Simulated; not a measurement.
# CoO3Bi, PBE +U: a self-consistent calculation at fixed positions

Program: an electronic-structure code (development build), plane waves with its own PAW datasets. The cell is a known structure type with other elements put in, at an estimated volume. It was generated, and needn't be a real material.

## Input

Lengths are in Å, energies in eV and positions fractional. Keys for the starting density, mixing and convergence are left out.

```yaml
crystal:
  lattice:
    - [3.91288389, 0.0, 0.0]
    - [0.0, 3.91288389, 0.0]
    - [0.0, 0.0, 3.91288389]
  atoms:
    - { symbol: Co, position: [0.0, 0.0, 0.0], spin: 4.0 }
    - { symbol: O, position: [0.5, 0.0, 0.0] }
    - { symbol: O, position: [0.0, 0.5, 0.0] }
    - { symbol: O, position: [0.0, 0.0, 0.5] }
    - { symbol: Bi, position: [0.5, 0.5, 0.5] }
kpoints:
  mp_grid: { grid: [5, 5, 5], shift: [0.5, 0.5, 0.5] }
magnetization:
  spin_polarized: true
scf:
  occupations: { method: fermi_dirac, width: 0.0133 }
hamiltonian:
  pseudopotentials: { kind: paw }
  xc: pbe
  hubbard:
    projectors: all-electron-ortho-atomic
    sites: [{ species: Co, l: d, u_eff: 5.0 }]
basis:
  ecutwfc: 420
```

## Result

- Free energy: -19219.6528 eV per cell, -3843.9306 eV per atom (its zero depends on the PAW datasets)
- Energy extrapolated to zero smearing: -19219.6521 eV per cell
- Valence electrons: 50
- k-points at the start of the run: 63 (the crystal's symmetry wasn't imposed)
- Spin: collinear
- Total spin moment of the cell: about 2.0 μB

Electrons near each atom are the smooth valence density's integral over a sphere (radii in Å: Co 1.39, O 0.95, Bi 1.40). The spheres may overlap, only waves up to 11 Å⁻¹ are summed, and the values aren't ionic charges. The spin moments are the program's own, from other spheres that don't overlap.

| Atom | Electrons | Spin moment, μB |
|---|---|---|
| Co 1 | 17.33 | 2.08 |
| O 2 | 5.62 | -0.09 |
| O 3 | 5.62 | -0.09 |
| O 4 | 5.62 | -0.09 |
| Bi 5 | 12.34 | 0.01 |

Eigenvalues of the Hubbard occupation matrices (spin up; spin down):

- Co 1 3d: 0.84 0.84 1.00 1.00 1.00; 0.08 0.20 0.20 0.99 0.99

Long-wave Fourier components of the smooth valence density, as the integral over the cell of the density times exp(-iG·r), in electrons:

| h k l | d, Å | Re | Im |
|---|---|---|---|
| 0 0 1 | 3.913 | 9.16 | 0.00 |
| 0 1 0 | 3.913 | 9.16 | 0.00 |
| 1 0 0 | 3.913 | 9.16 | 0.00 |
| 0 1 1 | 2.767 | 14.8 | 0.00 |
| 0 1 -1 | 2.767 | 14.7 | 0.00 |
| 1 0 1 | 2.767 | 14.7 | 0.00 |
| 1 0 -1 | 2.767 | 14.8 | 0.00 |
| 1 1 0 | 2.767 | 14.7 | 0.00 |
| 1 -1 0 | 2.767 | 14.8 | 0.00 |
| 1 1 1 | 2.259 | -5.49 | 0.00 |
| 1 1 -1 | 2.259 | -5.49 | 0.00 |
| 1 -1 1 | 2.259 | -5.49 | 0.00 |
| 1 -1 -1 | 2.259 | -5.44 | 0.00 |
| 0 0 2 | 1.956 | 22.3 | 0.00 |

This state isn't known to be the ground state.
